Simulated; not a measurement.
# O6PtNa2H6, r2SCAN: a self-consistent calculation at fixed positions

Program: an electronic-structure code (development build), plane waves with its own PAW datasets. The cell is strained, with displaced atoms. It was generated, and needn't be a real material.

## Input

Lengths are in Å, energies in eV and positions fractional. Keys for the starting density, mixing and convergence are left out.

```yaml
crystal:
  lattice:
    - [2.821053, 4.91511, -0.041547]
    - [-2.921111, 4.972879, -0.081829]
    - [0.032849, -0.058087, 4.763216]
  atoms:
    - { symbol: O, position: [0.284737, 0.73015, 0.2934] }
    - { symbol: O, position: [0.988997, 0.30528, 0.264846] }
    - { symbol: O, position: [0.723893, 0.966686, 0.287215] }
    - { symbol: O, position: [0.720701, 0.277508, 0.751259] }
    - { symbol: O, position: [0.044901, 0.710376, 0.734987] }
    - { symbol: O, position: [0.284237, 0.020666, 0.74746] }
    - { symbol: Pt, position: [0.024428, 0.978092, 0.007585] }
    - { symbol: Na, position: [0.331114, 0.338358, 0.999039] }
    - { symbol: Na, position: [0.649193, 0.65647, 0.989573] }
    - { symbol: H, position: [0.346563, 0.808063, 0.399409] }
    - { symbol: H, position: [0.847914, 0.341454, 0.39785] }
    - { symbol: H, position: [0.827766, 0.816535, 0.410116] }
    - { symbol: H, position: [0.641444, 0.225339, 0.59477] }
    - { symbol: H, position: [0.170257, 0.655984, 0.620116] }
    - { symbol: H, position: [0.183482, 0.169016, 0.58198] }
kpoints:
  mp_grid: { grid: [4, 4, 4], shift: [0.5, 0.5, 0.0] }
magnetization:
  spin_polarized: false
scf:
  occupations: { method: fermi_dirac, width: 0.0814 }
  lower_state_search: "off"
hamiltonian:
  pseudopotentials: { kind: paw }
  xc: r2scan
basis:
  ecutwfc: 500
```

## Result

- Free energy: -19020.5624 eV per cell, -1268.0375 eV per atom (its zero depends on the PAW datasets)
- Energy extrapolated to zero smearing: -19020.5624 eV per cell
- Valence electrons: 78
- k-points at the start of the run: 32
- Spin: not polarised

Electrons near each atom are the smooth valence density's integral over a sphere (radii in Å: O 0.95, Pt 1.40, Na 1.40, H 0.66). The spheres may overlap, only waves up to 11 Å⁻¹ are summed, and the values aren't ionic charges.

| Atom | Electrons |
|---|---|
| O 1 | 6.00 |
| O 2 | 5.84 |
| O 3 | 5.79 |
| O 4 | 5.83 |
| O 5 | 6.05 |
| O 6 | 5.75 |
| Pt 7 | 17.16 |
| Na 8 | 8.41 |
| Na 9 | 8.40 |
| H 10 | 1.44 |
| H 11 | 1.08 |
| H 12 | 1.04 |
| H 13 | 1.03 |
| H 14 | 1.52 |
| H 15 | 0.76 |

Long-wave Fourier components of the smooth valence density, as its integral over the cell times exp(-iG·r), in electrons:

| h k l | d, Å | Re | Im |
|---|---|---|---|
| 0 1 0 | 5.008 | 12.2 | 2.48 |
| 1 1 0 | 4.942 | 14.4 | -1.11 |
| 1 0 0 | 4.922 | 12.9 | -3.84 |
| 0 0 1 | 4.762 | 22.4 | 0.23 |
| 0 1 -1 | 3.493 | 1.06 | 0.53 |
| 1 1 -1 | 3.472 | 6.38 | -2.54 |
| 1 0 -1 | 3.423 | 1.33 | -0.69 |
| 1 0 1 | 3.421 | 5.20 | -3.08 |
| 0 1 1 | 3.410 | 5.18 | -0.62 |
| 1 1 1 | 3.388 | 3.44 | -0.29 |
| 1 2 0 | 2.882 | 8.85 | 3.82 |
| 1 -1 0 | 2.870 | 9.42 | -2.28 |
| 2 1 0 | 2.833 | 12.6 | 0.15 |
| 0 2 0 | 2.504 | -4.75 | 3.94 |

This state isn't known to be the ground state.
